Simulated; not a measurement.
# Cu2S2, PBE +U: a self-consistent calculation at fixed positions

Program: an electronic-structure code (development build), plane waves with its own PAW datasets. The cell is a known structure type with other elements put in, at an estimated volume. It was generated, and needn't be a real material.

## Input

Lengths are in Å, energies in eV and positions fractional. Keys for the starting density, mixing and convergence are left out.

```yaml
crystal:
  lattice:
    - [5.11048197, 2.55524098, 2.55524098]
    - [2.55524098, 5.11048197, 2.55524098]
    - [2.55524098, 2.55524098, 5.11048197]
  atoms:
    - { symbol: Cu, position: [0.0, 0.0, 0.0], spin: 1.0 }
    - { symbol: Cu, position: [0.5, 0.5, 0.5], spin: 1.0 }
    - { symbol: S, position: [0.25, 0.25, 0.25] }
    - { symbol: S, position: [0.75, 0.75, 0.75] }
kpoints:
  mp_grid: { grid: [6, 6, 6], shift: [0.5, 0.5, 0.5] }
magnetization:
  spin_polarized: true
scf:
  occupations: { method: gaussian, width: 0.0886 }
hamiltonian:
  pseudopotentials: { kind: paw }
  xc: pbe
  hubbard:
    projectors: all-electron-ortho-atomic
    sites: [{ species: Cu, l: d, u_eff: 5.03 }]
basis:
  ecutwfc: 420
```

## Result

- Free energy: -15052.9970 eV per cell, -3763.2493 eV per atom (its zero depends on the PAW datasets)
- Energy extrapolated to zero smearing: -15052.9920 eV per cell
- Valence electrons: 50
- k-points at the start of the run: 28
- Spin: collinear, with every site's spin moment under 0.01 μB

Electrons near each atom are the smooth valence density's integral over a sphere (radii in Å: Cu 1.40, S 1.32). The spheres may overlap, only waves up to 11 Å⁻¹ are summed, and the values aren't ionic charges.

| Atom | Electrons |
|---|---|
| Cu 1 | 18.34 |
| Cu 2 | 18.34 |
| S 3 | 5.21 |
| S 4 | 5.21 |

Long-wave Fourier components of the smooth valence density, as its integral over the cell times exp(-iG·r), in electrons:

| h k l | d, Å | Re | Im |
|---|---|---|---|
| 0 1 1 | 2.950 | 23.9 | 0.00 |
| 1 1 0 | 2.950 | 23.9 | 0.00 |
| 1 0 1 | 2.950 | 23.9 | 0.00 |
| 2 2 2 | 2.950 | 23.9 | 0.00 |
| 1 1 2 | 2.555 | 30.5 | 0.00 |
| 1 2 1 | 2.555 | 30.5 | 0.00 |
| 2 1 1 | 2.555 | 30.5 | 0.00 |
| 0 1 -1 | 1.807 | 21.9 | 0.00 |
| 1 0 -1 | 1.807 | 21.9 | 0.00 |
| 1 -1 0 | 1.807 | 21.9 | 0.00 |
| 2 3 3 | 1.807 | 21.9 | 0.00 |
| 3 2 3 | 1.807 | 21.9 | 0.00 |
| 3 3 2 | 1.807 | 21.9 | 0.00 |
| 0 0 2 | 1.541 | 17.8 | 0.00 |

This state isn't known to be the ground state.
